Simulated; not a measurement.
# Al4Cu2Mg2, PBE: a self-consistent calculation at fixed positions

Program: an electronic-structure code (development build), plane waves with its own PAW datasets. The cell is strained, with displaced atoms. It was generated, and needn't be a real material.

## Input

Lengths are in Å, energies in eV and positions fractional. Keys for the starting density, mixing and convergence are left out.

```yaml
crystal:
  lattice:
    - [4.139246, -0.049199, 0.052303]
    - [2.126433, -4.42976, -0.012567]
    - [-0.092875, -0.059542, -7.370706]
  atoms:
    - { symbol: Al, position: [0.355922, 0.279145, 0.936202] }
    - { symbol: Al, position: [0.62847, 0.717053, 0.440711] }
    - { symbol: Al, position: [0.666964, 0.682292, 0.047458] }
    - { symbol: Al, position: [0.378891, 0.27677, 0.561574] }
    - { symbol: Cu, position: [0.767123, 0.446766, 0.75179], spin: 1, spin_axis: [-0.0126, -0.00808, -0.99989] }
    - { symbol: Cu, position: [0.218407, 0.564515, 0.249462], spin: 1, spin_axis: [-0.0126, -0.00808, -0.99989] }
    - { symbol: Mg, position: [0.063838, 0.875883, 0.767708] }
    - { symbol: Mg, position: [0.915537, 0.13821, 0.244166] }
kpoints:
  mp_grid: { grid: [5, 4, 3], shift: [0.5, 0.0, 0.0] }
magnetization:
  noncollinear: true
  spin_orbit: false
scf:
  occupations: { method: fermi_dirac }
hamiltonian:
  pseudopotentials: { kind: paw }
  xc: pbe
basis:
  ecutwfc: 420
```

## Result

- Free energy: -19249.1319 eV per cell, -2406.1415 eV per atom (its zero depends on the PAW datasets)
- Energy extrapolated to zero smearing: -19249.0973 eV per cell
- Valence electrons: 70
- k-points at the start of the run: 31
- Spin: spinor wavefunctions, with every site's spin moment under 0.01 μB

Electrons near each atom are the smooth valence density's integral over a sphere (radii in Å: Al 1.40, Cu 1.40, Mg 1.40). The spheres may overlap, only waves up to 11 Å⁻¹ are summed, and the values aren't ionic charges.

| Atom | Electrons |
|---|---|
| Al 1 | 2.18 |
| Al 2 | 2.11 |
| Al 3 | 2.20 |
| Al 4 | 2.13 |
| Cu 5 | 18.83 |
| Cu 6 | 18.75 |
| Mg 7 | 9.02 |
| Mg 8 | 9.00 |

Long-wave Fourier components of the smooth valence density, as the integral over the cell of the density times exp(-iG·r), in electrons:

| h k l | d, Å | Re | Im |
|---|---|---|---|
| 0 0 1 | 7.368 | 1.67 | 0.20 |
| 0 1 0 | 4.404 | -21.2 | 0.49 |
| 0 1 1 | 3.809 | 1.96 | 0.46 |
| 1 1 0 | 3.781 | 18.9 | 0.31 |
| 0 1 -1 | 3.752 | -1.25 | 0.18 |
| 1 0 0 | 3.709 | 16.0 | 1.24 |
| 0 0 2 | 3.684 | -43.9 | 1.54 |
| 1 1 -1 | 3.386 | -22.9 | -0.05 |
| 1 0 -1 | 3.354 | 24.0 | 1.08 |
| 1 1 1 | 3.343 | 24.7 | 0.10 |
| 1 0 1 | 3.273 | -21.3 | -1.07 |
| 0 1 2 | 2.850 | 15.6 | 0.20 |
| 0 1 -2 | 2.802 | 18.2 | -0.93 |
| 1 1 -2 | 2.660 | -18.4 | -1.24 |

This state isn't known to be the ground state.
